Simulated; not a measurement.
# Si3Re4La2, PBE: a self-consistent calculation at fixed positions

Program: an electronic-structure code (development build), plane waves with its own PAW datasets. The cell is a crystal's, with a point defect. It was generated, and needn't be a real material.

## Input

Lengths are in Å, energies in eV and positions fractional. Keys for the starting density, mixing and convergence are left out.

```yaml
crystal:
  lattice:
    - [0.002024, 4.182194, 0.006484]
    - [4.279658, 0.002069, 0.000987]
    - [2.138391, 2.075677, -10.603222]
  atoms:
    - { symbol: Si, position: [0.591672, 0.353272, 0.293928] }
    - { symbol: Re, position: [0.956596, 0.695922, 0.575668] }
    - { symbol: Re, position: [0.055444, 0.287526, 0.423425] }
    - { symbol: Re, position: [0.461214, 0.210143, 0.574396] }
    - { symbol: Re, position: [0.545469, 0.797986, 0.42269] }
    - { symbol: La, position: [0.162208, 0.915492, 0.166604] }
    - { symbol: La, position: [0.825309, 0.075072, 0.835527] }
    - { symbol: Si, position: [0.721072, 0.473812, 0.072759] }
    - { symbol: Si, position: [0.258689, 0.529988, 0.932029] }
kpoints:
  mp_grid: { grid: [5, 4, 2], shift: [0.5, 0.5, 0.0] }
magnetization:
  spin_polarized: false
scf:
  occupations: { method: fermi_dirac }
  lower_state_search: "off"
hamiltonian:
  pseudopotentials: { kind: paw }
  xc: pbe
basis:
  ecutwfc: 420
```

## Result

- Free energy: -57880.7523 eV per cell, -6431.1947 eV per atom (its zero depends on the PAW datasets)
- Energy extrapolated to zero smearing: -57880.6298 eV per cell
- Valence electrons: 94
- k-points at the start of the run: 20
- Spin: not polarised

Electrons near each atom are the smooth valence density's integral over a sphere (radii in Å: Si 1.40, Re 1.40, La 1.40). The spheres may overlap, only waves up to 11 Å⁻¹ are summed, and the values aren't ionic charges.

| Atom | Electrons |
|---|---|
| Si 1 | 3.88 |
| Re 2 | 13.58 |
| Re 3 | 13.84 |
| Re 4 | 13.63 |
| Re 5 | 13.81 |
| La 6 | 8.25 |
| La 7 | 8.20 |
| Si 8 | 3.44 |
| Si 9 | 3.22 |

Long-wave Fourier components of the smooth valence density, as its integral over the cell times exp(-iG·r), in electrons:

| h k l | d, Å | Re | Im |
|---|---|---|---|
| 0 0 1 | 10.607 | -34.9 | -3.97 |
| 0 0 2 | 5.303 | 21.9 | 1.76 |
| 0 1 0 | 4.196 | 5.36 | -1.73 |
| 0 1 1 | 4.195 | 5.69 | 1.70 |
| 1 0 0 | 4.106 | 3.49 | 0.89 |
| 1 0 1 | 4.101 | -3.41 | 1.64 |
| 0 1 -1 | 3.662 | -0.62 | 0.56 |
| 0 1 2 | 3.661 | -1.17 | 1.53 |
| 1 0 -1 | 3.605 | 8.82 | -1.07 |
| 1 0 2 | 3.595 | -6.84 | -2.09 |
| 0 0 3 | 3.536 | -13.7 | 1.24 |
| 0 1 -2 | 3.014 | -7.75 | -0.67 |
| 0 1 3 | 3.012 | -7.58 | -1.97 |
| 1 1 1 | 2.993 | 2.60 | -0.94 |

This state isn't known to be the ground state.
